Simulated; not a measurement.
# ScHo, a composed functional: a self-consistent calculation at fixed positions

Program: an electronic-structure code (development build), plane waves with its own PAW datasets. The cell is a known structure type with other elements put in, at an estimated volume. It was generated, and needn't be a real material.

## Input

Lengths are in Å, energies in eV and positions fractional. Keys for the starting density, mixing and convergence are left out.

```yaml
crystal:
  lattice:
    - [3.60856079, 0.0, 0.0]
    - [0.0, 3.60856079, 0.0]
    - [0.0, 0.0, 3.60856079]
  atoms:
    - { symbol: Sc, position: [0.5, 0.5, 0.5], spin: 0.0 }
    - { symbol: Ho, position: [0.0, 0.0, 0.0], spin: 4.0 }
kpoints:
  mp_grid: { grid: [3, 3, 3], shift: [0, 0, 0] }
magnetization:
  spin_polarized: true
scf:
  occupations: { method: fermi_dirac }
hamiltonian:
  pseudopotentials: { kind: paw }
  xc:
    exchange: pbe
    correlation: pbe
    exx: { coeff: 0.254, omega: 0.209 }
basis:
  ecutwfc: 420
```

## Result

The hybrid ran on the mesh above. Its free energy and density were then corrected to a 5×5×5 mesh, by adding the change that a PBE run showed between the two meshes.

- Free energy: -13455.4123 eV per cell, -6727.7061 eV per atom (its zero depends on the PAW datasets)
- Valence electrons: 32
- Spin: collinear
- Total spin moment of the cell: about 4.5 μB

Electrons near each atom are the smooth valence density's integral over a sphere (radii in Å: Sc 1.40, Ho 1.40). The spheres may overlap, only waves up to 11 Å⁻¹ are summed, and the values aren't ionic charges. The spin moments are the program's own, from other spheres that don't overlap.

| Atom | Electrons | Spin moment, μB |
|---|---|---|
| Sc 1 | 9.57 | 0.11 |
| Ho 2 | 18.90 | 4.13 |

Long-wave Fourier components of the smooth valence density, as its integral over the cell times exp(-iG·r), in electrons:

| h k l | d, Å | Re | Im |
|---|---|---|---|
| 0 0 1 | 3.609 | 7.78 | 0.00 |
| 0 1 0 | 3.609 | 7.78 | 0.00 |
| 1 0 0 | 3.609 | 7.78 | 0.00 |
| 0 1 1 | 2.552 | 17.1 | 0.00 |
| 0 1 -1 | 2.552 | 17.1 | 0.00 |
| 1 0 1 | 2.552 | 17.1 | 0.00 |
| 1 0 -1 | 2.552 | 17.1 | 0.00 |
| 1 1 0 | 2.552 | 17.1 | 0.00 |
| 1 -1 0 | 2.552 | 17.1 | 0.00 |
| 1 1 1 | 2.083 | 5.51 | 0.00 |
| 1 1 -1 | 2.083 | 5.51 | 0.00 |
| 1 -1 1 | 2.083 | 5.51 | 0.00 |
| 1 -1 -1 | 2.083 | 5.51 | 0.00 |
| 0 0 2 | 1.804 | 11.8 | 0.00 |

This state isn't known to be the ground state. An open f shell has many self-consistent states, and a run often ends in a higher one.
